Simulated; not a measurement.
# In2O6B2, a composed functional: a self-consistent calculation at fixed positions

Program: an electronic-structure code (development build), plane waves with its own PAW datasets. The cell is strained, with displaced atoms. It was generated, and needn't be a real material.

## Input

Lengths are in Å, energies in eV and positions fractional. Keys for the starting density, mixing and convergence are left out.

```yaml
crystal:
  lattice:
    - [2.460209, 4.243001, -0.006369]
    - [-2.438411, 4.230416, 0.000827]
    - [-2.453357, 1.402526, 5.212386]
  atoms:
    - { symbol: In, position: [0.996397, 0.009022, 0.995872] }
    - { symbol: In, position: [0.491483, 0.006496, 0.49333] }
    - { symbol: O, position: [0.961307, 0.796626, 0.748274] }
    - { symbol: O, position: [0.246266, 0.220132, 0.751029] }
    - { symbol: O, position: [0.541403, 0.504086, 0.744538] }
    - { symbol: O, position: [0.033008, 0.216704, 0.249775] }
    - { symbol: O, position: [0.747277, 0.779483, 0.254911] }
    - { symbol: O, position: [0.461512, 0.496601, 0.251879] }
    - { symbol: B, position: [0.256579, 0.499583, 0.752234] }
    - { symbol: B, position: [0.74375, 0.506159, 0.241059] }
kpoints:
  mp_grid: { grid: [5, 5, 4], shift: [0.0, 0.5, 0.5] }
magnetization:
  spin_polarized: false
scf:
  occupations: { method: fermi_dirac, width: 0.0133 }
  lower_state_search: "off"
hamiltonian:
  pseudopotentials: { kind: paw }
  xc:
    exchange: { pbe: { weight: 1.0, kappa: 0.742, mu: 0.133 } }
    correlation: pbe
basis:
  ecutwfc: 420
```

## Result

- Free energy: -14719.6510 eV per cell, -1471.9651 eV per atom (its zero depends on the PAW datasets)
- Energy extrapolated to zero smearing: -14719.6510 eV per cell
- Valence electrons: 68
- k-points at the start of the run: 50
- Spin: not polarised

Electrons near each atom are the smooth valence density's integral over a sphere (radii in Å: In 1.40, O 0.95, B 1.15). The spheres may overlap, only waves up to 11 Å⁻¹ are summed, and the values aren't ionic charges.

| Atom | Electrons |
|---|---|
| In 1 | 11.53 |
| In 2 | 11.54 |
| O 3 | 5.80 |
| O 4 | 5.84 |
| O 5 | 5.84 |
| O 6 | 5.85 |
| O 7 | 5.85 |
| O 8 | 5.83 |
| B 9 | 4.86 |
| B 10 | 5.09 |

Long-wave Fourier components of the smooth valence density, as the integral over the cell of the density times exp(-iG·r), in electrons:

| h k l | d, Å | Re | Im |
|---|---|---|---|
| 0 0 1 | 5.210 | -0.30 | -0.17 |
| 1 1 0 | 4.090 | 0.12 | -0.77 |
| 0 1 1 | 4.086 | 0.06 | -0.10 |
| 1 0 -1 | 3.739 | 9.31 | -0.30 |
| 1 1 1 | 3.723 | 8.85 | 0.59 |
| 0 1 0 | 3.718 | 8.69 | -0.87 |
| 1 1 -1 | 2.874 | 21.2 | -0.98 |
| 0 1 2 | 2.873 | 21.4 | 0.62 |
| 1 0 1 | 2.872 | 21.3 | 1.03 |
| 0 0 2 | 2.605 | -13.0 | 0.84 |
| 1 0 -2 | 2.522 | -0.03 | -0.27 |
| 1 1 2 | 2.514 | -0.20 | -0.70 |
| 0 1 -1 | 2.512 | 0.13 | -0.52 |
| 2 1 0 | 2.452 | 4.31 | 0.39 |

This state isn't known to be the ground state.
